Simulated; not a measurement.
# N2CLi2, PBE: a self-consistent calculation at fixed positions

Program: an electronic-structure code (development build), plane waves with its own PAW datasets. The cell is strained, with displaced atoms. It was generated, and needn't be a real material.

## Input

Lengths are in Å, energies in eV and positions fractional. Keys for the starting density, mixing and convergence are left out.

```yaml
crystal:
  lattice:
    - [-0.001516, 3.673434, -0.014131]
    - [3.75975, -0.001516, -0.007712]
    - [1.888182, 1.852569, -4.394674]
  atoms:
    - { symbol: "N", position: [0.10539, 0.158379, 0.705202] }
    - { symbol: "N", position: [0.875415, 0.873697, 0.29859] }
    - { symbol: C, position: [0.007985, 0.995194, 0.016256] }
    - { symbol: Li, position: [0.779918, 0.282151, 0.469687] }
    - { symbol: Li, position: [0.29407, 0.784464, 0.498556] }
kpoints:
  mp_grid: { grid: [5, 5, 4], shift: [0.5, 0.0, 0.0] }
magnetization:
  spin_polarized: false
scf:
  occupations: { method: cold, width: 0.1697 }
  lower_state_search: "off"
hamiltonian:
  pseudopotentials: { kind: paw }
  xc: pbe
basis:
  ecutwfc: 420
```

## Result

- Free energy: -1430.9173 eV per cell, -286.1835 eV per atom (its zero depends on the PAW datasets)
- Energy extrapolated to zero smearing: -1430.9173 eV per cell
- Valence electrons: 20
- k-points at the start of the run: 51
- Spin: not polarised

Electrons near each atom are the smooth valence density's integral over a sphere (radii in Å: N 1.02, C 1.06, Li 1.40). The spheres may overlap, only waves up to 11 Å⁻¹ are summed, and the values aren't ionic charges.

| Atom | Electrons |
|---|---|
| N 1 | 5.05 |
| N 2 | 5.34 |
| C 3 | 4.74 |
| Li 4 | 3.41 |
| Li 5 | 3.33 |

Long-wave Fourier components of the smooth valence density, as the integral over the cell of the density times exp(-iG·r), in electrons:

| h k l | d, Å | Re | Im |
|---|---|---|---|
| 0 0 1 | 4.384 | -4.14 | -0.61 |
| 0 1 1 | 3.461 | 6.39 | -0.64 |
| 0 1 0 | 3.450 | 7.28 | -0.41 |
| 1 0 1 | 3.397 | 6.04 | -0.28 |
| 1 0 0 | 3.379 | 7.92 | 0.30 |
| 1 -1 0 | 2.629 | 4.25 | 0.89 |
| 1 1 1 | 2.626 | 4.43 | 0.62 |
| 0 1 2 | 2.312 | -2.95 | 0.30 |
| 0 1 -1 | 2.303 | -3.16 | 0.59 |
| 1 0 2 | 2.296 | -4.52 | -0.59 |
| 1 0 -1 | 2.279 | -3.10 | -0.14 |
| 1 1 2 | 2.261 | 1.82 | -0.98 |
| 1 -1 1 | 2.257 | 2.35 | -0.40 |
| 1 -1 -1 | 2.252 | 3.96 | -0.38 |

This state isn't known to be the ground state.
